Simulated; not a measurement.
# Ba2S6Lu2, PBE: a self-consistent calculation at fixed positions

Program: an electronic-structure code (development build), plane waves with its own PAW datasets. The cell is a known structure type with other elements put in, then strained and with its atoms displaced. It was generated, and needn't be a real material.

## Input

Lengths are in Å, energies in eV and positions fractional. Keys for the starting density, mixing and convergence are left out.

```yaml
crystal:
  lattice:
    - [7.057302, -0.006008, 0.01896]
    - [3.511702, 6.109515, -0.030969]
    - [3.530681, 1.99187, 5.783582]
  atoms:
    - { symbol: Ba, position: [0.235601, 0.288879, 0.214578] }
    - { symbol: Ba, position: [0.735517, 0.741824, 0.762386] }
    - { symbol: S, position: [0.780651, 0.726719, 0.239955] }
    - { symbol: S, position: [0.264104, 0.789943, 0.707967] }
    - { symbol: S, position: [0.717255, 0.26335, 0.757352] }
    - { symbol: S, position: [0.207798, 0.253057, 0.754522] }
    - { symbol: S, position: [0.726584, 0.163011, 0.356136] }
    - { symbol: S, position: [0.375658, 0.772592, 0.140585] }
    - { symbol: Lu, position: [0.012457, 0.990294, 0.012394] }
    - { symbol: Lu, position: [0.502709, 0.556139, 0.467517] }
kpoints:
  mp_grid: { grid: [3, 3, 3], shift: [0.5, 0.5, 0.5] }
magnetization:
  spin_polarized: false
scf:
  occupations: { method: fermi_dirac, width: 0.0739 }
  lower_state_search: "off"
hamiltonian:
  pseudopotentials: { kind: paw }
  xc: pbe
basis:
  ecutwfc: 420
```

## Result

- Free energy: -46790.7534 eV per cell, -4679.0753 eV per atom (its zero depends on the PAW datasets)
- Energy extrapolated to zero smearing: -46790.6619 eV per cell
- Valence electrons: 106
- k-points at the start of the run: 14
- Spin: not polarised

Electrons near each atom are the smooth valence density's integral over a sphere (radii in Å: Ba 1.40, S 1.32, Lu 1.40). The spheres may overlap, only waves up to 11 Å⁻¹ are summed, and the values aren't ionic charges.

| Atom | Electrons |
|---|---|
| Ba 1 | 7.30 |
| Ba 2 | 7.43 |
| S 3 | 5.56 |
| S 4 | 5.46 |
| S 5 | 5.26 |
| S 6 | 5.36 |
| S 7 | 5.30 |
| S 8 | 5.56 |
| Lu 9 | 23.21 |
| Lu 10 | 23.39 |

Long-wave Fourier components of the smooth valence density, as its integral over the cell times exp(-iG·r), in electrons:

| h k l | d, Å | Re | Im |
|---|---|---|---|
| 0 1 0 | 5.791 | 2.48 | 9.78 |
| 0 0 1 | 5.787 | 1.97 | -4.00 |
| 1 0 0 | 5.754 | -3.53 | 0.11 |
| 1 1 1 | 5.751 | 0.07 | 1.70 |
| 1 0 1 | 5.027 | 37.9 | -2.68 |
| 1 1 0 | 5.001 | 34.5 | -10.7 |
| 0 1 1 | 4.965 | 37.8 | -0.22 |
| 0 1 -1 | 3.562 | 34.6 | -4.97 |
| 1 -1 0 | 3.534 | 38.9 | 6.93 |
| 1 1 2 | 3.531 | 40.0 | -0.57 |
| 2 1 1 | 3.529 | 41.0 | -4.22 |
| 1 0 -1 | 3.523 | 37.1 | -7.98 |
| 1 2 1 | 3.523 | 37.5 | -13.5 |
| 1 -1 1 | 3.035 | 6.62 | -13.1 |

This state isn't known to be the ground state.
